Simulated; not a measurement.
# Cl2CsI, a composed functional: a self-consistent calculation at fixed positions

Program: an electronic-structure code (development build), plane waves with its own PAW datasets. The cell is a crystal's, with a point defect. It was generated, and needn't be a real material.

## Input

Lengths are in Å, energies in eV and positions fractional. Keys for the starting density, mixing and convergence are left out.

```yaml
crystal:
  lattice:
    - [5.592603, 0.06376, -0.019121]
    - [1.91137, 4.908152, 0.050535]
    - [1.84869, 1.291539, 4.916724]
  atoms:
    - { symbol: Cl, position: [0.467629, 0.496392, 0.516223] }
    - { symbol: Cs, position: [0.037656, 0.028864, 0.989632] }
    - { symbol: Cl, position: [0.280969, 0.29557, 0.308886] }
    - { symbol: I, position: [0.692611, 0.685962, 0.74791] }
kpoints:
  mp_grid: { grid: [4, 4, 4], shift: [0.0, 0.0, 0.5] }
magnetization:
  spin_polarized: false
scf:
  occupations: { method: fermi_dirac }
  lower_state_search: "off"
hamiltonian:
  pseudopotentials: { kind: paw }
  xc: { exchange: r2scan, correlation: pbe }
basis:
  ecutwfc: 500
```

## Result

- Free energy: -15384.0109 eV per cell, -3846.0027 eV per atom (its zero depends on the PAW datasets)
- Energy extrapolated to zero smearing: -15384.0108 eV per cell
- Valence electrons: 40
- k-points at the start of the run: 32
- Spin: not polarised

Electrons near each atom are the smooth valence density's integral over a sphere (radii in Å: Cl 1.28, Cs 1.40, I 1.40). The spheres may overlap, only waves up to 11 Å⁻¹ are summed, and the values aren't ionic charges.

| Atom | Electrons |
|---|---|
| Cl 1 | 6.07 |
| Cs 2 | 6.73 |
| Cl 3 | 6.17 |
| I 4 | 15.07 |

Long-wave Fourier components of the smooth valence density, as its integral over the cell times exp(-iG·r), in electrons:

| h k l | d, Å | Re | Im |
|---|---|---|---|
| 1 0 0 | 5.036 | -5.64 | 5.00 |
| 0 0 1 | 4.908 | -1.84 | 9.47 |
| 0 1 0 | 4.717 | -6.61 | 6.09 |
| 1 1 1 | 4.093 | 12.3 | -8.03 |
| 1 1 0 | 4.075 | -4.39 | -7.29 |
| 1 0 1 | 4.033 | -6.37 | -2.32 |
| 0 1 1 | 3.956 | -5.84 | -2.99 |
| 1 0 -1 | 3.156 | 20.0 | 4.31 |
| 1 -1 0 | 3.035 | 20.0 | 0.34 |
| 0 1 -1 | 3.029 | 19.1 | 3.81 |
| 2 1 1 | 2.728 | 10.5 | 5.49 |
| 1 1 2 | 2.652 | 12.6 | 3.11 |
| 1 1 -1 | 2.637 | -6.93 | 1.83 |
| 1 -1 -1 | 2.608 | -2.13 | -7.29 |

This state isn't known to be the ground state.
